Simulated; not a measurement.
# Y3Ga2Mg3, a composed functional: a self-consistent calculation at fixed positions

Program: an electronic-structure code (development build), plane waves with its own PAW datasets. The cell is a crystal's, with a point defect. It was generated, and needn't be a real material.

## Input

Lengths are in Å, energies in eV and positions fractional. Keys for the starting density, mixing and convergence are left out.

```yaml
crystal:
  lattice:
    - [3.703158, 6.222477, 0.078161]
    - [-3.424174, 6.061406, -0.001771]
    - [0.04861, 0.026821, 4.35755]
  atoms:
    - { symbol: "Y", position: [0.603012, 0.409717, 0.414487] }
    - { symbol: "Y", position: [0.440825, 0.00288, 0.506415] }
    - { symbol: "Y", position: [0.000348, 0.540785, 0.516603] }
    - { symbol: Ga, position: [0.3367, 0.359634, 0.058444] }
    - { symbol: Ga, position: [0.008284, 0.011975, 0.483257] }
    - { symbol: Mg, position: [0.251304, 0.741, 0.992985] }
    - { symbol: Mg, position: [0.797296, 0.986967, 0.026429] }
    - { symbol: Mg, position: [0.971252, 0.248605, 0.966109] }
kpoints:
  mp_grid: { grid: [3, 3, 4], shift: [0.5, 0.5, 0.0] }
magnetization:
  spin_polarized: false
scf:
  occupations: { method: cold, width: 0.1197 }
  lower_state_search: "off"
hamiltonian:
  pseudopotentials: { kind: paw }
  xc:
    exchange: { pbe: { weight: 1.0, kappa: 0.702, mu: 0.111 } }
    correlation: { pbe: { weight: 1.0, beta: 0.0604 } }
basis:
  ecutwfc: 420
```

## Result

- Free energy: -24533.9047 eV per cell, -3066.7381 eV per atom (its zero depends on the PAW datasets)
- Energy extrapolated to zero smearing: -24533.9041 eV per cell
- Valence electrons: 89
- k-points at the start of the run: 19
- Spin: not polarised

Electrons near each atom are the smooth valence density's integral over a sphere (radii in Å: Y 1.40, Ga 1.40, Mg 1.40). The spheres may overlap, only waves up to 11 Å⁻¹ are summed, and the values aren't ionic charges.

| Atom | Electrons |
|---|---|
| Y 1 | 8.96 |
| Y 2 | 8.80 |
| Y 3 | 8.85 |
| Ga 4 | 12.24 |
| Ga 5 | 12.19 |
| Mg 6 | 9.08 |
| Mg 7 | 9.11 |
| Mg 8 | 9.19 |

Long-wave Fourier components of the smooth valence density, as its integral over the cell times exp(-iG·r), in electrons:

| h k l | d, Å | Re | Im |
|---|---|---|---|
| 1 0 0 | 6.283 | 10.6 | -7.37 |
| 1 1 0 | 6.137 | 12.3 | 8.50 |
| 0 1 0 | 6.042 | 5.48 | -12.0 |
| 0 0 1 | 4.356 | 2.81 | -7.06 |
| 1 0 1 | 3.623 | -1.19 | -2.36 |
| 2 1 0 | 3.619 | 10.0 | -4.89 |
| 1 1 1 | 3.572 | 9.99 | 7.82 |
| 1 -1 0 | 3.560 | 4.20 | 7.00 |
| 0 1 -1 | 3.556 | -1.03 | -6.39 |
| 1 0 -1 | 3.538 | -1.52 | -12.4 |
| 1 1 -1 | 3.533 | -1.62 | 14.8 |
| 0 1 1 | 3.512 | -7.68 | -1.88 |
| 1 2 0 | 3.480 | 5.94 | 0.23 |
| 2 0 0 | 3.142 | 9.36 | 12.4 |

This state isn't known to be the ground state.
